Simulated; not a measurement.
# S7B4Ba2, r2SCAN: a self-consistent calculation at fixed positions

Program: an electronic-structure code (development build), plane waves with its own PAW datasets. The cell is a crystal's, with a point defect. It was generated, and needn't be a real material.

## Input

Lengths are in Å, energies in eV and positions fractional. Keys for the starting density, mixing and convergence are left out.

```yaml
crystal:
  lattice:
    - [6.624786, 0.159888, -0.009787]
    - [3.123559, -7.927181, 0.133332]
    - [2.158585, 0.151062, -5.504413]
  atoms:
    - { symbol: S, position: [0.290585, 0.030606, 0.781933] }
    - { symbol: B, position: [0.880317, 0.713949, 0.603602] }
    - { symbol: B, position: [0.649782, 0.246306, 0.104971] }
    - { symbol: B, position: [0.444924, 0.04364, 0.940821] }
    - { symbol: B, position: [0.499932, 0.974583, 0.421712] }
    - { symbol: S, position: [0.391287, 0.262973, 0.98045] }
    - { symbol: S, position: [0.69788, 0.719218, 0.40633] }
    - { symbol: Ba, position: [0.876889, 0.312448, 0.531253] }
    - { symbol: Ba, position: [0.19187, 0.678068, 0.068283] }
    - { symbol: S, position: [0.671923, 0.098482, 0.329532] }
    - { symbol: S, position: [0.761312, 0.90169, 0.904059] }
    - { symbol: S, position: [0.185343, 0.565851, 0.567693] }
    - { symbol: S, position: [0.73973, 0.434893, 0.083896] }
kpoints:
  mp_grid: { grid: [3, 3, 4], shift: [0.5, 0.5, 0.5] }
magnetization:
  spin_polarized: false
scf:
  occupations: { method: methfessel_paxton, width: 0.0109 }
  lower_state_search: "off"
hamiltonian:
  pseudopotentials: { kind: paw }
  xc: r2scan
basis:
  ecutwfc: 500
```

## Result

- Free energy: -18904.0409 eV per cell, -1454.1570 eV per atom (its zero depends on the PAW datasets)
- Energy extrapolated to zero smearing: -18904.0409 eV per cell
- Valence electrons: 74
- k-points at the start of the run: 18
- Spin: not polarised

Electrons near each atom are the smooth valence density's integral over a sphere (radii in Å: S 1.32, B 1.15, Ba 1.40). The spheres may overlap, only waves up to 11 Å⁻¹ are summed, and the values aren't ionic charges.

| Atom | Electrons |
|---|---|
| S 1 | 5.75 |
| B 2 | 2.65 |
| B 3 | 3.08 |
| B 4 | 3.42 |
| B 5 | 2.94 |
| S 6 | 5.58 |
| S 7 | 5.42 |
| Ba 8 | 7.31 |
| Ba 9 | 7.33 |
| S 10 | 5.90 |
| S 11 | 5.35 |
| S 12 | 5.39 |
| S 13 | 5.43 |

Long-wave Fourier components of the smooth valence density, as its integral over the cell times exp(-iG·r), in electrons:

| h k l | d, Å | Re | Im |
|---|---|---|---|
| 0 1 0 | 7.997 | 0.58 | -1.63 |
| 1 0 0 | 5.811 | -3.53 | 7.21 |
| 1 1 0 | 5.690 | -6.00 | 7.37 |
| 0 0 1 | 5.499 | 2.71 | -1.09 |
| 1 0 1 | 4.980 | 1.30 | -3.54 |
| 1 1 1 | 4.811 | 7.02 | 2.03 |
| 0 1 -1 | 4.607 | 3.17 | -5.41 |
| 0 1 1 | 4.458 | 2.41 | 2.28 |
| 1 -1 0 | 4.096 | -13.1 | -3.54 |
| 0 2 0 | 3.998 | -2.87 | -3.82 |
| 1 2 0 | 3.970 | -14.9 | -2.64 |
| 1 -1 1 | 3.815 | 4.45 | -5.08 |
| 1 2 1 | 3.595 | 2.46 | 4.40 |
| 1 1 -1 | 3.436 | 0.74 | 9.71 |

This state isn't known to be the ground state.
